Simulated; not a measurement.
# Ba2Sb4, r2SCAN: a self-consistent calculation at fixed positions

Program: an electronic-structure code (development build), plane waves with its own PAW datasets. The cell is a known structure type with other elements put in, at an estimated volume, with no exact symmetry. It was generated, and needn't be a real material.

## Input

Lengths are in Å, energies in eV and positions fractional. Keys for the starting density, mixing and convergence are left out.

```yaml
crystal:
  lattice:
    - [5.21571521, -0.15546292, 0.00994336]
    - [-0.1308365, 4.4534132, 0.07368215]
    - [-1.88561257, 0.21300239, 9.55643397]
  atoms:
    - { symbol: Ba, position: [0.455751, 0.210931, 0.291193] }
    - { symbol: Ba, position: [0.551579, 0.789792, 0.714499] }
    - { symbol: Sb, position: [0.858021, 0.260625, 0.048646] }
    - { symbol: Sb, position: [0.156666, 0.757256, 0.9864] }
    - { symbol: Sb, position: [0.024894, 0.255427, 0.582997] }
    - { symbol: Sb, position: [0.94518, 0.763121, 0.405088] }
kpoints:
  mp_grid: { grid: [4, 4, 2], shift: [0.0, 0.0, 0.0] }
magnetization:
  spin_polarized: false
scf:
  occupations: { method: fermi_dirac }
  lower_state_search: "off"
hamiltonian:
  pseudopotentials: { kind: paw }
  xc: r2scan
basis:
  ecutwfc: 500
```

## Result

- Free energy: -37930.3746 eV per cell, -6321.7291 eV per atom (its zero depends on the PAW datasets)
- Energy extrapolated to zero smearing: -37930.3539 eV per cell
- Valence electrons: 80
- k-points at the start of the run: 20
- Spin: not polarised

Electrons near each atom are the smooth valence density's integral over a sphere (radii in Å: Ba 1.40, Sb 1.40). The spheres may overlap, only waves up to 11 Å⁻¹ are summed, and the values aren't ionic charges.

| Atom | Electrons |
|---|---|
| Ba 1 | 7.38 |
| Ba 2 | 7.33 |
| Sb 3 | 13.11 |
| Sb 4 | 13.10 |
| Sb 5 | 13.18 |
| Sb 6 | 13.18 |

Long-wave Fourier components of the smooth valence density, as the integral over the cell of the density times exp(-iG·r), in electrons:

| h k l | d, Å | Re | Im |
|---|---|---|---|
| 0 0 1 | 9.556 | -0.54 | -3.89 |
| 1 0 0 | 5.114 | 25.6 | 1.82 |
| 1 0 -1 | 4.914 | -6.23 | -0.74 |
| 0 0 2 | 4.778 | 20.8 | -3.60 |
| 0 1 0 | 4.446 | 3.19 | -0.07 |
| 1 0 1 | 4.190 | 0.29 | -4.49 |
| 0 1 1 | 4.083 | -3.68 | 0.74 |
| 0 1 -1 | 3.981 | 1.06 | 1.54 |
| 1 0 -2 | 3.878 | 25.7 | 1.25 |
| 1 -1 0 | 3.445 | -10.4 | 0.65 |
| 1 -1 -1 | 3.412 | -4.36 | -1.55 |
| 0 1 2 | 3.310 | -22.6 | 1.71 |
| 1 1 0 | 3.272 | 6.92 | -1.62 |
| 0 1 -2 | 3.202 | 18.8 | -1.30 |

This state isn't known to be the ground state.
